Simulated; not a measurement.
# BaThO3, r2SCAN: a self-consistent calculation at fixed positions

Program: an electronic-structure code (development build), plane waves with its own PAW datasets. The cell matches entry 1010407 of the Crystallography Open Database, at 0.981 times its volume per atom.

## Input

Lengths are in Å, energies in eV and positions fractional. Keys for the starting density, mixing and convergence are left out.

```yaml
crystal:
  lattice:
    - [4.451525, 0.0, 0.0]
    - [0.0, 4.451525, 0.0]
    - [0.0, 0.0, 4.451525]
  atoms:
    - { symbol: Ba, position: [0.0, 0.0, 0.0] }
    - { symbol: Th, position: [0.5, 0.5, 0.5] }
    - { symbol: O, position: [0.5, 0.5, 0.0] }
    - { symbol: O, position: [0.0, 0.5, 0.5] }
    - { symbol: O, position: [0.5, 0.0, 0.5] }
kpoints:
  mp_grid: { grid: [4, 4, 4], shift: [0.5, 0.5, 0.5] }
magnetization:
  spin_polarized: false
scf:
  occupations: { method: fermi_dirac, width: 0.0788 }
  lower_state_search: "off"
hamiltonian:
  pseudopotentials: { kind: paw }
  xc: r2scan
basis:
  ecutwfc: 500
```

## Result

- Free energy: -20924.3479 eV per cell, -4184.8696 eV per atom (its zero depends on the PAW datasets)
- Energy extrapolated to zero smearing: -20924.3479 eV per cell
- Valence electrons: 40
- k-points at the start of the run: 4
- Spin: not polarised

Electrons near each atom are the smooth valence density's integral over a sphere (radii in Å: Ba 1.40, Th 1.40, O 0.95). The spheres may overlap, only waves up to 11 Å⁻¹ are summed, and the values aren't ionic charges.

| Atom | Electrons |
|---|---|
| Ba 1 | 7.28 |
| Th 2 | 9.01 |
| O 3 | 5.77 |
| O 4 | 5.77 |
| O 5 | 5.77 |

Long-wave Fourier components of the smooth valence density, as its integral over the cell times exp(-iG·r), in electrons:

| h k l | d, Å | Re | Im |
|---|---|---|---|
| 0 0 1 | 4.452 | -6.66 | 0.00 |
| 0 1 0 | 4.452 | -6.66 | 0.00 |
| 1 0 0 | 4.452 | -6.66 | 0.00 |
| 0 1 1 | 3.148 | 3.30 | 0.00 |
| 0 1 -1 | 3.148 | 3.30 | 0.00 |
| 1 0 1 | 3.148 | 3.30 | 0.00 |
| 1 0 -1 | 3.148 | 3.30 | 0.00 |
| 1 1 0 | 3.148 | 3.30 | 0.00 |
| 1 -1 0 | 3.148 | 3.30 | 0.00 |
| 1 1 1 | 2.570 | 11.9 | 0.00 |
| 1 1 -1 | 2.570 | 11.9 | 0.00 |
| 1 -1 1 | 2.570 | 11.9 | 0.00 |
| 1 -1 -1 | 2.570 | 11.9 | 0.00 |
| 0 0 2 | 2.226 | 13.9 | 0.00 |

This state isn't known to be the ground state.
